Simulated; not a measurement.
# O4Ga4TiGd4, a composed functional: a self-consistent calculation at fixed positions

Program: an electronic-structure code (development build), plane waves with its own PAW datasets. The cell is a known structure type with other elements put in, at an estimated volume. It was generated, and needn't be a real material.

## Input

Lengths are in Å, energies in eV and positions fractional. Keys for the starting density, mixing and convergence are left out.

```yaml
crystal:
  lattice:
    - [0.0, 3.59864319, 0.0]
    - [7.55313307, -1.7993216, 0.0]
    - [-3.27359829, 1.7993216, -8.19679354]
  atoms:
    - { symbol: O, position: [0.3163, 0.0413, 0.4087] }
    - { symbol: O, position: [0.6837, 0.9587, 0.5913] }
    - { symbol: Ga, position: [0.62365, 0.2313, 0.984] }
    - { symbol: Ga, position: [0.37635, 0.7687, 0.016] }
    - { symbol: Ga, position: [0.11553, 0.59926, 0.3682] }
    - { symbol: Ga, position: [0.88447, 0.40074, 0.6318] }
    - { symbol: Ti, position: [0.0, 0.0, 0.0] }
    - { symbol: Gd, position: [0.47535, 0.28148, 0.33078] }
    - { symbol: Gd, position: [0.52465, 0.71852, 0.66922] }
    - { symbol: O, position: [0.949, 0.1179, 0.2199] }
    - { symbol: O, position: [0.051, 0.8821, 0.7801] }
    - { symbol: Gd, position: [0.77623, 0.87726, 0.3248] }
    - { symbol: Gd, position: [0.22377, 0.12274, 0.6752] }
kpoints:
  mp_grid: { grid: [5, 3, 3], shift: [0.5, 0.0, 0.5] }
magnetization:
  spin_polarized: false
scf:
  occupations: { method: fermi_dirac }
  lower_state_search: "off"
hamiltonian:
  pseudopotentials: { kind: paw }
  xc: { exchange: b88, correlation: pbe }
basis:
  ecutwfc: 420
```

## Result

- Free energy: -57379.2665 eV per cell, -4413.7897 eV per atom (its zero depends on the PAW datasets)
- Energy extrapolated to zero smearing: -57377.9557 eV per cell
- Valence electrons: 160
- k-points at the start of the run: 23
- Spin: not polarised

Electrons near each atom are the smooth valence density's integral over a sphere (radii in Å: O 0.95, Ga 1.40, Ti 1.40, Gd 1.40). The spheres may overlap, only waves up to 11 Å⁻¹ are summed, and the values aren't ionic charges.

| Atom | Electrons |
|---|---|
| O 1 | 5.80 |
| O 2 | 5.80 |
| Ga 3 | 11.98 |
| Ga 4 | 11.98 |
| Ga 5 | 12.01 |
| Ga 6 | 12.01 |
| Ti 7 | 12.05 |
| Gd 8 | 16.17 |
| Gd 9 | 16.17 |
| O 10 | 5.82 |
| O 11 | 5.82 |
| Gd 12 | 16.23 |
| Gd 13 | 16.23 |

Long-wave Fourier components of the smooth valence density, as its integral over the cell times exp(-iG·r), in electrons:

| h k l | d, Å | Re | Im |
|---|---|---|---|
| 0 0 1 | 8.197 | -19.6 | 0.00 |
| 0 1 0 | 7.014 | 30.1 | 0.00 |
| 0 1 -1 | 6.696 | 15.5 | 0.00 |
| 0 1 1 | 4.559 | 7.03 | 0.00 |
| 0 1 -2 | 4.301 | 2.63 | 0.00 |
| 0 0 2 | 4.098 | -6.80 | 0.00 |
| 0 2 -1 | 3.769 | -16.2 | 0.00 |
| 0 2 0 | 3.507 | -16.6 | 0.00 |
| 1 0 0 | 3.475 | -5.47 | 0.00 |
| 1 -1 1 | 3.475 | -5.47 | 0.00 |
| 0 2 -2 | 3.348 | 8.85 | 0.00 |
| 1 0 1 | 3.347 | 3.52 | 0.00 |
| 1 -1 0 | 3.347 | 3.52 | 0.00 |
| 0 1 2 | 3.076 | -0.03 | 0.00 |

This state isn't known to be the ground state.
